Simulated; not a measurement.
# TiCs2Cl6, PBE: a self-consistent calculation at fixed positions

Program: an electronic-structure code (development build), plane waves with its own PAW datasets. The cell is strained, with displaced atoms. It was generated, and needn't be a real material.

## Input

Lengths are in Å, energies in eV and positions fractional. Keys for the starting density, mixing and convergence are left out.

```yaml
crystal:
  lattice:
    - [0.078254, 5.039131, 4.998113]
    - [5.068035, 0.046815, 5.029552]
    - [5.189005, 5.19154, -0.074155]
  atoms:
    - { symbol: Ti, position: [0.004908, 0.01434, 0.992144] }
    - { symbol: Cs, position: [0.250243, 0.25512, 0.24087] }
    - { symbol: Cs, position: [0.73662, 0.746631, 0.747633] }
    - { symbol: Cl, position: [0.802186, 0.229855, 0.212807] }
    - { symbol: Cl, position: [0.230025, 0.772602, 0.226632] }
    - { symbol: Cl, position: [0.19993, 0.778818, 0.775031] }
    - { symbol: Cl, position: [0.79699, 0.270109, 0.709855] }
    - { symbol: Cl, position: [0.226623, 0.221323, 0.781339] }
    - { symbol: Cl, position: [0.749039, 0.780736, 0.239685] }
kpoints:
  mp_grid: { grid: [3, 3, 3], shift: [0.5, 0.5, 0.0] }
magnetization:
  spin_polarized: false
scf:
  occupations: { method: fermi_dirac }
  lower_state_search: "off"
hamiltonian:
  pseudopotentials: { kind: paw }
  xc: pbe
basis:
  ecutwfc: 420
```

## Result

- Free energy: -20334.2215 eV per cell, -2259.3579 eV per atom (its zero depends on the PAW datasets)
- Energy extrapolated to zero smearing: -20334.2215 eV per cell
- Valence electrons: 72
- k-points at the start of the run: 14
- Spin: not polarised

Electrons near each atom are the smooth valence density's integral over a sphere (radii in Å: Ti 1.40, Cs 1.40, Cl 1.28). The spheres may overlap, only waves up to 11 Å⁻¹ are summed, and the values aren't ionic charges.

| Atom | Electrons |
|---|---|
| Ti 1 | 11.22 |
| Cs 2 | 6.70 |
| Cs 3 | 6.69 |
| Cl 4 | 6.28 |
| Cl 5 | 6.24 |
| Cl 6 | 6.25 |
| Cl 7 | 6.21 |
| Cl 8 | 6.30 |
| Cl 9 | 6.21 |

Long-wave Fourier components of the smooth valence density, as the integral over the cell of the density times exp(-iG·r), in electrons:

| h k l | d, Å | Re | Im |
|---|---|---|---|
| 0 0 1 | 5.996 | 13.6 | 0.36 |
| 1 1 1 | 5.880 | 14.3 | -0.55 |
| 0 1 0 | 5.810 | 13.7 | -0.90 |
| 1 0 0 | 5.762 | 16.4 | -0.42 |
| 1 0 1 | 5.088 | 9.03 | -1.54 |
| 0 1 1 | 5.086 | 9.61 | -0.94 |
| 1 1 0 | 5.050 | 8.69 | -5.08 |
| 1 1 2 | 3.670 | 7.95 | -1.82 |
| 0 1 -1 | 3.622 | 8.33 | 0.36 |
| 1 0 -1 | 3.598 | 8.29 | -3.89 |
| 1 2 1 | 3.570 | 7.70 | -1.89 |
| 2 1 1 | 3.548 | 7.70 | 0.18 |
| 1 -1 0 | 3.529 | 8.42 | 0.97 |
| 1 0 2 | 3.119 | 8.53 | 0.14 |

This state isn't known to be the ground state.
